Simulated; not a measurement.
# Cr2F4H2, r2SCAN: a self-consistent calculation at fixed positions

Program: an electronic-structure code (development build), plane waves with its own PAW datasets. The cell is a known structure type with other elements put in, at an estimated volume. It was generated, and needn't be a real material.

## Input

Lengths are in Å, energies in eV and positions fractional. Keys for the starting density, mixing and convergence are left out.

```yaml
crystal:
  lattice:
    - [5.19410343, 0.0, 0.0]
    - [0.0, 4.59157916, 0.0]
    - [0.0, 0.0, 3.199577]
  atoms:
    - { symbol: Cr, position: [0.0, 0.2617, 0.0] }
    - { symbol: Cr, position: [0.5, 0.7383, 0.5] }
    - { symbol: F, position: [0.3788, 0.4814, 0.0] }
    - { symbol: F, position: [0.8788, 0.5186, 0.5] }
    - { symbol: F, position: [0.6708, 0.0142, 0.0] }
    - { symbol: F, position: [0.1708, 0.9858, 0.5] }
    - { symbol: H, position: [0.5275, 0.211, 0.0] }
    - { symbol: H, position: [0.0275, 0.789, 0.5] }
kpoints:
  mp_grid: { grid: [4, 4, 6], shift: [0.5, 0.5, 0.5] }
magnetization:
  spin_polarized: true
scf:
  occupations: { method: gaussian, width: 0.021 }
hamiltonian:
  pseudopotentials: { kind: paw }
  xc: r2scan
basis:
  ecutwfc: 500
```

## Result

- Free energy: -10033.4562 eV per cell, -1254.1820 eV per atom (its zero depends on the PAW datasets)
- Energy extrapolated to zero smearing: -10033.4553 eV per cell
- Valence electrons: 58
- k-points at the start of the run: 12
- Spin: collinear
- Total spin moment of the cell: about 9.6 μB

Electrons near each atom are the smooth valence density's integral over a sphere (radii in Å: Cr 1.40, F 0.96, H 0.66). The spheres may overlap, only waves up to 11 Å⁻¹ are summed, and the values aren't ionic charges. The spin moments are the program's own, from other spheres that don't overlap.

| Atom | Electrons | Spin moment, μB |
|---|---|---|
| Cr 1 | 13.37 | 3.56 |
| Cr 2 | 13.37 | 3.56 |
| F 3 | 6.77 | 0.07 |
| F 4 | 6.77 | 0.07 |
| F 5 | 6.80 | 0.06 |
| F 6 | 6.80 | 0.06 |
| H 7 | 0.64 | 0.01 |
| H 8 | 0.64 | 0.01 |

Long-wave Fourier components of the smooth valence density, as its integral over the cell times exp(-iG·r), in electrons:

| h k l | d, Å | Re | Im |
|---|---|---|---|
| 0 1 0 | 4.592 | -1.41 | 0.00 |
| 1 1 0 | 3.440 | 0.16 | -18.0 |
| 1 -1 0 | 3.440 | -0.16 | 18.0 |
| 1 0 1 | 2.724 | 4.71 | 2.03 |
| 1 0 -1 | 2.724 | 4.71 | 2.03 |
| 0 1 1 | 2.625 | 0.00 | -20.3 |
| 0 1 -1 | 2.625 | 0.00 | -20.3 |
| 2 0 0 | 2.597 | 13.2 | 1.37 |
| 1 1 1 | 2.343 | 0.94 | 14.4 |
| 1 1 -1 | 2.343 | 0.94 | 14.4 |
| 1 -1 1 | 2.343 | 0.94 | 14.4 |
| 1 -1 -1 | 2.343 | 0.94 | 14.4 |
| 0 2 0 | 2.296 | 1.74 | 0.00 |
| 2 1 0 | 2.260 | -6.26 | -16.5 |

This state isn't known to be the ground state.
